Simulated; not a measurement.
# IrNiMn6H2, PBE +U: a self-consistent calculation at fixed positions

Program: an electronic-structure code (development build), plane waves with its own PAW datasets. The cell is a crystal's, with a point defect. It was generated, and needn't be a real material.

## Input

Lengths are in Å, energies in eV and positions fractional. Keys for the starting density, mixing and convergence are left out.

```yaml
crystal:
  lattice:
    - [7.494592, -0.057583, -0.011735]
    - [-0.028791, 3.639889, -0.020537]
    - [-0.005868, -0.020537, 3.697166]
  atoms:
    - { symbol: Ir, position: [0.003258, 0.018432, 0.95581], spin: 1.0 }
    - { symbol: Ni, position: [0.490646, 0.95255, 0.001818], spin: 2.0 }
    - { symbol: Mn, position: [0.996576, 0.47921, 0.560905], spin: 4.5 }
    - { symbol: Mn, position: [0.495042, 0.500725, 0.467619], spin: -4.5 }
    - { symbol: Mn, position: [0.267177, 0.985134, 0.492582], spin: 4.5 }
    - { symbol: Mn, position: [0.74471, 0.98091, 0.485121], spin: 4.5 }
    - { symbol: Mn, position: [0.23786, 0.500614, 0.955998], spin: -4.5 }
    - { symbol: Mn, position: [0.745058, 0.497386, 0.987837], spin: -4.5 }
    - { symbol: H, position: [0.265117, 0.501647, 0.508682] }
    - { symbol: H, position: [0.755908, 0.537646, 0.513768] }
kpoints:
  mp_grid: { grid: [3, 5, 5], shift: [0.0, 0.0, 0.5] }
magnetization:
  spin_polarized: true
scf:
  occupations: { method: fermi_dirac }
hamiltonian:
  pseudopotentials: { kind: paw }
  xc: pbe
  hubbard:
    projectors: all-electron-ortho-atomic
    sites:
      - { species: Ir, l: d, u_eff: 3.89 }
      - { species: Mn, l: d, u_eff: 2.97 }
      - { species: Ni, l: d, u_eff: 3.1 }
basis:
  ecutwfc: 420
```

## Result

- Free energy: -41182.7392 eV per cell, -4118.2739 eV per atom (its zero depends on the PAW datasets)
- Energy extrapolated to zero smearing: -41182.6658 eV per cell
- Valence electrons: 127
- k-points at the start of the run: 38
- Spin: collinear
- Total spin moment of the cell: about 0.2 μB

Electrons near each atom are the smooth valence density's integral over a sphere (radii in Å: Ir 1.40, Ni 1.38, Mn 1.40, H 0.66). The spheres may overlap, only waves up to 11 Å⁻¹ are summed, and the values aren't ionic charges. The spin moments are the program's own, from other spheres that don't overlap.

| Atom | Electrons | Spin moment, μB |
|---|---|---|
| Ir 1 | 16.61 | 0.16 |
| Ni 2 | 18.08 | -0.23 |
| Mn 3 | 15.21 | 3.08 |
| Mn 4 | 14.85 | -2.99 |
| Mn 5 | 14.91 | 3.01 |
| Mn 6 | 14.89 | -2.78 |
| Mn 7 | 15.05 | -2.78 |
| Mn 8 | 14.82 | 3.07 |
| H 9 | 0.82 | 0.01 |
| H 10 | 0.82 | 0.00 |

Long-wave Fourier components of the smooth valence density, as its integral over the cell times exp(-iG·r), in electrons:

| h k l | d, Å | Re | Im |
|---|---|---|---|
| 1 0 0 | 7.494 | -2.94 | -1.36 |
| 2 0 0 | 3.747 | 2.66 | 1.93 |
| 0 0 1 | 3.697 | 2.48 | 7.70 |
| 0 1 0 | 3.639 | 1.49 | 4.07 |
| 1 0 -1 | 3.320 | -3.65 | -10.5 |
| 1 0 1 | 3.311 | 1.48 | 9.28 |
| 1 -1 0 | 3.294 | -4.66 | 6.25 |
| 1 1 0 | 3.254 | -4.67 | -7.95 |
| 2 0 -1 | 2.636 | 3.77 | -5.22 |
| 2 -1 0 | 2.631 | 3.76 | 3.91 |
| 2 0 1 | 2.627 | 4.82 | -1.60 |
| 0 1 -1 | 2.608 | 1.25 | 5.70 |
| 2 1 0 | 2.591 | 2.56 | 2.82 |
| 0 1 1 | 2.579 | 3.05 | -2.55 |

This state isn't known to be the ground state.
